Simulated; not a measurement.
# F6Zn2Se, a composed functional: a self-consistent calculation at fixed positions

Program: an electronic-structure code (development build), plane waves with its own PAW datasets. The cell is a crystal's, with a point defect. It was generated, and needn't be a real material.

## Input

Lengths are in Å, energies in eV and positions fractional. Keys for the starting density, mixing and convergence are left out.

```yaml
crystal:
  lattice:
    - [6.400358, 0.013553, 0.107535]
    - [-3.188442, 5.138499, -0.060306]
    - [0.061386, -0.00431, 3.50109]
  atoms:
    - { symbol: F, position: [0.377141, 0.297854, 0.251504] }
    - { symbol: F, position: [0.093861, 0.371913, 0.75441] }
    - { symbol: F, position: [0.6895, 0.082035, 0.241123] }
    - { symbol: F, position: [0.594868, 0.671948, 0.751552] }
    - { symbol: F, position: [0.929549, 0.629784, 0.274337] }
    - { symbol: F, position: [0.305882, 0.914914, 0.73963] }
    - { symbol: Zn, position: [0.342524, 0.671632, 0.230099] }
    - { symbol: Zn, position: [0.657087, 0.340227, 0.719886] }
    - { symbol: Se, position: [0.955633, 0.98328, 0.410978] }
kpoints:
  mp_grid: { grid: [2, 2, 4], shift: [0, 0, 0] }
magnetization:
  spin_polarized: false
scf:
  occupations: { method: methfessel_paxton, width: 0.146 }
hamiltonian:
  pseudopotentials: { kind: paw }
  xc: { exchange: pbe, correlation: pbe, exx: { coeff: 0.106 } }
basis:
  ecutwfc: 420
```

## Result

The hybrid ran on the mesh above. Its free energy and density were then corrected to a 4×4×5 mesh, by adding the change that a PBE run showed between the two meshes.

- Free energy: -16953.4986 eV per cell, -1883.7221 eV per atom (its zero depends on the PAW datasets)
- Valence electrons: 82
- k-points at the start of the run: 12
- Spin: not polarised

Electrons near each atom are the smooth valence density's integral over a sphere (radii in Å: F 0.96, Zn 1.40, Se 1.40). The spheres may overlap, only waves up to 11 Å⁻¹ are summed, and the values aren't ionic charges.

| Atom | Electrons |
|---|---|
| F 1 | 6.62 |
| F 2 | 6.63 |
| F 3 | 6.64 |
| F 4 | 6.65 |
| F 5 | 6.65 |
| F 6 | 6.63 |
| Zn 7 | 10.58 |
| Zn 8 | 10.56 |
| Se 9 | 14.37 |

Long-wave Fourier components of the smooth valence density, as its integral over the cell times exp(-iG·r), in electrons:

| h k l | d, Å | Re | Im |
|---|---|---|---|
| 1 0 0 | 5.444 | -1.63 | 1.80 |
| 1 -1 0 | 5.422 | 2.64 | 2.10 |
| 0 1 0 | 5.145 | 0.52 | 1.46 |
| 0 0 1 | 3.500 | -11.0 | -5.92 |
| 2 -1 0 | 3.199 | 15.4 | 4.23 |
| 1 1 0 | 3.029 | 14.8 | 3.70 |
| 1 -2 0 | 3.017 | 11.7 | 2.30 |
| 1 -1 1 | 2.982 | -1.40 | -1.88 |
| 1 0 1 | 2.982 | -12.3 | -10.4 |
| 1 0 -1 | 2.907 | -5.22 | 1.65 |
| 1 -1 -1 | 2.900 | -14.9 | 6.27 |
| 0 1 -1 | 2.897 | -14.8 | 7.29 |
| 0 1 1 | 2.890 | -0.94 | -6.62 |
| 2 0 0 | 2.722 | 1.95 | 4.73 |

This state isn't known to be the ground state.
